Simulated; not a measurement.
# LiNi2In9, r2SCAN: a self-consistent calculation at fixed positions

Program: an electronic-structure code (development build), plane waves with its own PAW datasets. The cell is a known structure type with other elements put in, then strained and with its atoms displaced. It was generated, and needn't be a real material.

## Input

Lengths are in Å, energies in eV and positions fractional. Keys for the starting density, mixing and convergence are left out.

```yaml
crystal:
  lattice:
    - [4.282722, 7.33581, -0.042041]
    - [-4.297001, 7.344054, -0.026425]
    - [-0.007528, -0.019055, 4.104341]
  atoms:
    - { symbol: Li, position: [0.998443, 0.988587, 0.039353] }
    - { symbol: Ni, position: [0.322402, 0.342806, 0.02914] }
    - { symbol: Ni, position: [0.65126, 0.685759, 0.962374] }
    - { symbol: In, position: [0.209288, 0.199139, 0.48917] }
    - { symbol: In, position: [0.803457, 0.388568, 0.497928] }
    - { symbol: In, position: [0.587166, 0.208315, 0.542334] }
    - { symbol: In, position: [0.810514, 0.781146, 0.482384] }
    - { symbol: In, position: [0.189499, 0.576129, 0.487547] }
    - { symbol: In, position: [0.402651, 0.773465, 0.497229] }
    - { symbol: In, position: [0.00574, 0.471803, 0.989294] }
    - { symbol: In, position: [0.48701, 0.500272, 0.019838] }
    - { symbol: In, position: [0.491481, 0.016443, 0.007056] }
kpoints:
  mp_grid: { grid: [3, 3, 5], shift: [0.0, 0.5, 0.5] }
magnetization:
  spin_polarized: false
scf:
  occupations: { method: fermi_dirac }
  lower_state_search: "off"
hamiltonian:
  pseudopotentials: { kind: paw }
  xc: r2scan
basis:
  ecutwfc: 500
```

## Result

- Free energy: -62402.4309 eV per cell, -5200.2026 eV per atom (its zero depends on the PAW datasets)
- Energy extrapolated to zero smearing: -62402.3589 eV per cell
- Valence electrons: 156
- k-points at the start of the run: 23
- Spin: not polarised

Electrons near each atom are the smooth valence density's integral over a sphere (radii in Å: Li 1.40, Ni 1.38, In 1.40). The spheres may overlap, only waves up to 11 Å⁻¹ are summed, and the values aren't ionic charges.

| Atom | Electrons |
|---|---|
| Li 1 | 2.22 |
| Ni 2 | 18.11 |
| Ni 3 | 17.73 |
| In 4 | 11.56 |
| In 5 | 11.49 |
| In 6 | 11.53 |
| In 7 | 11.48 |
| In 8 | 11.60 |
| In 9 | 11.50 |
| In 10 | 11.72 |
| In 11 | 11.71 |
| In 12 | 11.67 |

Long-wave Fourier components of the smooth valence density, as its integral over the cell times exp(-iG·r), in electrons:

| h k l | d, Å | Re | Im |
|---|---|---|---|
| 0 1 0 | 7.414 | -33.8 | -3.09 |
| 1 0 0 | 7.401 | -30.6 | -4.31 |
| 1 1 0 | 7.340 | -32.4 | 1.67 |
| 1 -1 0 | 4.290 | 13.3 | 5.95 |
| 1 2 0 | 4.254 | 13.9 | -0.51 |
| 2 1 0 | 4.247 | 12.0 | 2.02 |
| 0 0 1 | 4.104 | 4.01 | -0.90 |
| 0 2 0 | 3.707 | -13.3 | 2.19 |
| 2 0 0 | 3.700 | -6.15 | 1.09 |
| 2 2 0 | 3.670 | -7.00 | -2.96 |
| 1 0 -1 | 3.601 | -12.0 | -0.10 |
| 1 1 -1 | 3.596 | -21.4 | -0.05 |
| 0 1 -1 | 3.593 | -11.6 | -1.00 |
| 0 1 1 | 3.588 | -16.3 | 0.32 |

This state isn't known to be the ground state.
